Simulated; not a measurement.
# Pd4Pb2P4, a composed functional: a self-consistent calculation at fixed positions

Program: an electronic-structure code (development build), plane waves with its own PAW datasets. The cell is disordered. It was generated, and needn't be a real material.

## Input

Lengths are in Å, energies in eV and positions fractional. Keys for the starting density, mixing and convergence are left out.

```yaml
crystal:
  lattice:
    - [5.799141, 0.139292, 1.014356]
    - [-0.749885, 5.978114, -0.571181]
    - [0.261155, 1.034958, 6.157704]
  atoms:
    - { symbol: Pd, position: [0.479564, 0.42672, 0.033516] }
    - { symbol: Pd, position: [0.250535, 0.575681, 0.658405] }
    - { symbol: Pd, position: [0.971297, 0.459851, 0.112407] }
    - { symbol: Pd, position: [0.64882, 0.771937, 0.297731] }
    - { symbol: Pb, position: [0.015949, 0.058446, 0.856985] }
    - { symbol: Pb, position: [0.440823, 0.172129, 0.47223] }
    - { symbol: P, position: [0.043634, 0.883462, 0.451607] }
    - { symbol: P, position: [0.348985, 0.973247, 0.095213] }
    - { symbol: P, position: [0.870073, 0.339278, 0.556091] }
    - { symbol: P, position: [0.612623, 0.825326, 0.776943] }
kpoints:
  mp_grid: { grid: [3, 3, 3], shift: [0.5, 0.0, 0.0] }
magnetization:
  spin_polarized: false
scf:
  occupations: { method: fermi_dirac }
  lower_state_search: "off"
hamiltonian:
  pseudopotentials: { kind: paw }
  xc:
    exchange: { pbe: { weight: 1.0, kappa: 0.59, mu: 0.2602 } }
    correlation: { pbe: { weight: 1.0, beta: 0.0757 } }
basis:
  ecutwfc: 420
```

## Result

- Free energy: -54913.1458 eV per cell, -5491.3146 eV per atom (its zero depends on the PAW datasets)
- Energy extrapolated to zero smearing: -54913.0406 eV per cell
- Valence electrons: 120
- k-points at the start of the run: 14
- Spin: not polarised

Electrons near each atom are the smooth valence density's integral over a sphere (radii in Å: Pd 1.40, Pb 1.40, P 1.39). The spheres may overlap, only waves up to 11 Å⁻¹ are summed, and the values aren't ionic charges.

| Atom | Electrons |
|---|---|
| Pd 1 | 17.01 |
| Pd 2 | 17.07 |
| Pd 3 | 17.00 |
| Pd 4 | 17.05 |
| Pb 5 | 12.03 |
| Pb 6 | 12.02 |
| P 7 | 4.23 |
| P 8 | 4.30 |
| P 9 | 4.11 |
| P 10 | 4.20 |

Long-wave Fourier components of the smooth valence density, as its integral over the cell times exp(-iG·r), in electrons:

| h k l | d, Å | Re | Im |
|---|---|---|---|
| 0 0 1 | 6.077 | 6.77 | -6.76 |
| 0 1 0 | 5.986 | -19.3 | 0.98 |
| 1 0 0 | 5.701 | -7.70 | -6.44 |
| 1 0 1 | 4.719 | 29.2 | 14.9 |
| 0 1 1 | 4.478 | -8.93 | -5.00 |
| 1 -1 0 | 4.431 | 8.74 | 10.9 |
| 0 1 -1 | 4.079 | -18.1 | -12.9 |
| 1 1 0 | 3.880 | -6.08 | 4.58 |
| 1 -1 1 | 3.775 | -0.13 | -2.96 |
| 1 0 -1 | 3.758 | -11.5 | -4.64 |
| 1 1 1 | 3.640 | -3.73 | 16.6 |
| 1 -1 -1 | 3.413 | 16.4 | -1.13 |
| 0 0 2 | 3.039 | 5.20 | -11.8 |
| 1 1 -1 | 2.994 | 20.2 | -32.6 |

This state isn't known to be the ground state.
